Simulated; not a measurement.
# Mn2, revPBE: a self-consistent calculation at fixed positions

Program: an electronic-structure code (development build), plane waves with its own PAW datasets. The cell is a known structure type with other elements put in, at an estimated volume. It was generated, and needn't be a real material.

## Input

Lengths are in Å, energies in eV and positions fractional. Keys for the starting density, mixing and convergence are left out.

```yaml
crystal:
  lattice:
    - [3.07516537, 0.0, 0.0]
    - [0.0, 3.07516537, 0.0]
    - [0.0, 0.0, 3.07516537]
  atoms:
    - { symbol: Mn, position: [0.0, 0.0, 0.0], spin: 3.93, spin_axis: [0.0, 0.0, 1.0] }
    - { symbol: Mn, position: [0.5, 0.5, 0.5], spin: 3.93, spin_axis: [0.38497, 0.0, -0.92293] }
kpoints:
  mp_grid: { grid: [6, 6, 6], shift: [0.0, 0.0, 0.0] }
magnetization:
  noncollinear: true
  spin_orbit: false
scf:
  occupations: { method: fermi_dirac, width: 0.1238 }
hamiltonian:
  pseudopotentials: { kind: paw }
  xc: revpbe
basis:
  ecutwfc: 420
```

## Result

The moments were held by a constraint that the input above leaves out: spin_locking {"lock_directions": true}.

- Free energy: -7803.9733 eV per cell, -3901.9867 eV per atom (its zero depends on the PAW datasets)
- Energy extrapolated to zero smearing: -7803.8894 eV per cell
- Valence electrons: 30
- k-points at the start of the run: 20
- Spin: spinor wavefunctions
- Total spin moment of the cell: about (1.2, 0.0, 0.2) μB

Electrons near each atom are the smooth valence density's integral over a sphere (radii in Å: Mn 1.40). The spheres may overlap, only waves up to 11 Å⁻¹ are summed, and the values aren't ionic charges. The spin moments are the program's own, under a smooth weight round each atom that overlaps its neighbours', so an atom can show some of a neighbour's spin and they needn't add up to the total.

| Atom | Electrons | Spin moment (x, y, z), μB |
|---|---|---|
| Mn 1 | 14.37 | 0.02, 0.00, 2.98 |
| Mn 2 | 14.37 | 1.17, 0.00, -2.74 |

Long-wave Fourier components of the smooth valence density, as its integral over the cell times exp(-iG·r), in electrons:

| h k l | d, Å | Re | Im |
|---|---|---|---|
| 0 1 1 | 2.175 | 16.2 | 0.00 |
| 0 1 -1 | 2.175 | 16.2 | 0.00 |
| 1 0 1 | 2.175 | 16.2 | 0.00 |
| 1 0 -1 | 2.175 | 16.2 | 0.00 |
| 1 1 0 | 2.175 | 16.2 | 0.00 |
| 1 -1 0 | 2.175 | 16.2 | 0.00 |
| 0 0 2 | 1.538 | 10.8 | 0.00 |
| 0 2 0 | 1.538 | 10.8 | 0.00 |
| 2 0 0 | 1.538 | 10.8 | 0.00 |
| 1 1 2 | 1.255 | 7.57 | 0.00 |
| 1 1 -2 | 1.255 | 7.57 | 0.00 |
| 1 2 1 | 1.255 | 7.57 | 0.00 |
| 1 2 -1 | 1.255 | 7.57 | 0.00 |
| 1 -2 1 | 1.255 | 7.57 | 0.00 |
